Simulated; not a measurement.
# YF4, r2SCAN: a self-consistent calculation at fixed positions

Program: an electronic-structure code (development build), plane waves with its own PAW datasets. The system is an isolated atom, molecule or cluster in a periodic box.

## Input

Lengths are in Å, energies in eV and positions fractional. Keys for the starting density, mixing and convergence are left out.

```yaml
crystal:
  lattice:
    - [12.508472, 0.0, 0.0]
    - [0.0, 12.556418, 0.0]
    - [0.0, 0.0, 12.795591]
  atoms:
    - { symbol: "Y", position: [0.540538236, 0.545717239, 0.475080812] }
    - { symbol: F, position: [0.351427734, 0.622379061, 0.478345711] }
    - { symbol: F, position: [0.621049376, 0.569259833, 0.656457893] }
    - { symbol: F, position: [0.648572266, 0.649914166, 0.343542107] }
    - { symbol: F, position: [0.530681671, 0.350085834, 0.428971025] }
kpoints:
  mp_grid: { grid: [1, 1, 1], shift: [0.0, 0.0, 0.0] }
magnetization:
  spin_polarized: false
scf:
  occupations: { method: gaussian, width: 0.028 }
  lower_state_search: "off"
hamiltonian:
  pseudopotentials: { kind: paw }
  xc: r2scan
total_charge: 1
basis:
  ecutwfc: 500
```

## Result

- Free energy: -7085.9323 eV per cell, -1417.1865 eV per atom (its zero depends on the PAW datasets)
- Energy extrapolated to zero smearing: -7085.9106 eV per cell
- Valence electrons: 38
- k-points at the start of the run: 1
- Spin: not polarised

Electrons near each atom are the smooth valence density's integral over a sphere (radii in Å: Y 1.40, F 0.96). The spheres may overlap, only waves up to 11 Å⁻¹ are summed, and the values aren't ionic charges.

| Atom | Electrons |
|---|---|
| Y 1 | 8.28 |
| F 2 | 6.44 |
| F 3 | 6.44 |
| F 4 | 6.45 |
| F 5 | 6.45 |

Long-wave Fourier components of the smooth valence density, as its integral over the cell times exp(-iG·r), in electrons:

| h k l | d, Å | Re | Im |
|---|---|---|---|
| 0 0 1 | 12.796 | -30.0 | -5.41 |
| 0 1 0 | 12.556 | -28.3 | 10.4 |
| 1 0 0 | 12.508 | -29.1 | 8.47 |
| 0 1 1 | 8.962 | 23.4 | -4.98 |
| 0 1 -1 | 8.962 | 21.7 | -8.76 |
| 1 0 1 | 8.945 | 24.4 | 0.49 |
| 1 0 -1 | 8.945 | 22.7 | -7.62 |
| 1 1 0 | 8.862 | 19.8 | -11.7 |
| 1 -1 0 | 8.862 | 24.1 | -1.29 |
| 1 1 1 | 7.285 | -17.1 | 5.67 |
| 1 1 -1 | 7.285 | -19.8 | 6.46 |
| 1 -1 1 | 7.285 | -17.2 | -2.93 |
| 1 -1 -1 | 7.285 | -17.5 | 2.51 |
| 0 0 2 | 6.398 | 13.2 | 9.54 |

This state isn't known to be the ground state.
